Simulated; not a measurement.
# Ag3VSe4, a composed functional: a self-consistent calculation at fixed positions

Program: an electronic-structure code (development build), plane waves with its own PAW datasets. The cell is a known structure type with other elements put in, then strained and with its atoms displaced. It was generated, and needn't be a real material.

## Input

Lengths are in Å, energies in eV and positions fractional. Keys for the starting density, mixing and convergence are left out.

```yaml
crystal:
  lattice:
    - [5.905444, -0.021182, -0.05201]
    - [-0.021182, 5.908638, -0.053502]
    - [-0.05201, -0.053502, 5.924726]
  atoms:
    - { symbol: Ag, position: [0.987932, 0.465947, 0.517511] }
    - { symbol: Ag, position: [0.50317, 0.999746, 0.49099] }
    - { symbol: Ag, position: [0.476324, 0.544673, 0.9744] }
    - { symbol: V, position: [0.528065, 0.514662, 0.505615] }
    - { symbol: Se, position: [0.244085, 0.197114, 0.264998] }
    - { symbol: Se, position: [0.267103, 0.76331, 0.737267] }
    - { symbol: Se, position: [0.710602, 0.736333, 0.239044] }
    - { symbol: Se, position: [0.781407, 0.251812, 0.743708] }
kpoints:
  mp_grid: { grid: [2, 2, 2], shift: [0, 0, 0] }
magnetization:
  spin_polarized: false
scf:
  occupations: { method: gaussian, width: 0.0579 }
hamiltonian:
  pseudopotentials: { kind: paw }
  xc:
    exchange: pbe
    correlation: pbe
    exx: { coeff: 0.112, omega: 0.157 }
basis:
  ecutwfc: 420
```

## Result

The hybrid ran on the mesh above. Its free energy and density were then corrected to a 3×3×3 mesh, by adding the change that a PBE run showed between the two meshes.

- Free energy: -47566.7659 eV per cell, -5945.8457 eV per atom (its zero depends on the PAW datasets)
- Valence electrons: 134
- k-points at the start of the run: 8
- Spin: not polarised

Electrons near each atom are the smooth valence density's integral over a sphere (radii in Å: Ag 1.40, V 1.40, Se 1.40). The spheres may overlap, only waves up to 11 Å⁻¹ are summed, and the values aren't ionic charges.

| Atom | Electrons |
|---|---|
| Ag 1 | 18.28 |
| Ag 2 | 18.37 |
| Ag 3 | 18.30 |
| V 4 | 12.05 |
| Se 5 | 14.98 |
| Se 6 | 15.20 |
| Se 7 | 15.21 |
| Se 8 | 15.16 |

Long-wave Fourier components of the smooth valence density, as its integral over the cell times exp(-iG·r), in electrons:

| h k l | d, Å | Re | Im |
|---|---|---|---|
| 0 0 1 | 5.923 | -30.3 | 4.03 |
| 0 1 0 | 5.908 | -22.6 | 2.75 |
| 1 0 0 | 5.905 | -29.5 | 0.45 |
| 0 1 -1 | 4.221 | -5.82 | 15.3 |
| 1 0 -1 | 4.219 | -5.10 | -6.46 |
| 1 -1 0 | 4.192 | -6.96 | 8.90 |
| 1 1 0 | 4.161 | -4.00 | -22.7 |
| 0 1 1 | 4.145 | -5.03 | 0.54 |
| 1 0 1 | 4.145 | -5.17 | 0.73 |
| 1 1 -1 | 3.446 | 33.2 | -42.1 |
| 1 -1 1 | 3.422 | 26.7 | -39.8 |
| 1 -1 -1 | 3.421 | 36.7 | 48.9 |
| 1 1 1 | 3.365 | 27.6 | 51.0 |
| 0 0 2 | 2.962 | 2.00 | 0.02 |

This state isn't known to be the ground state.
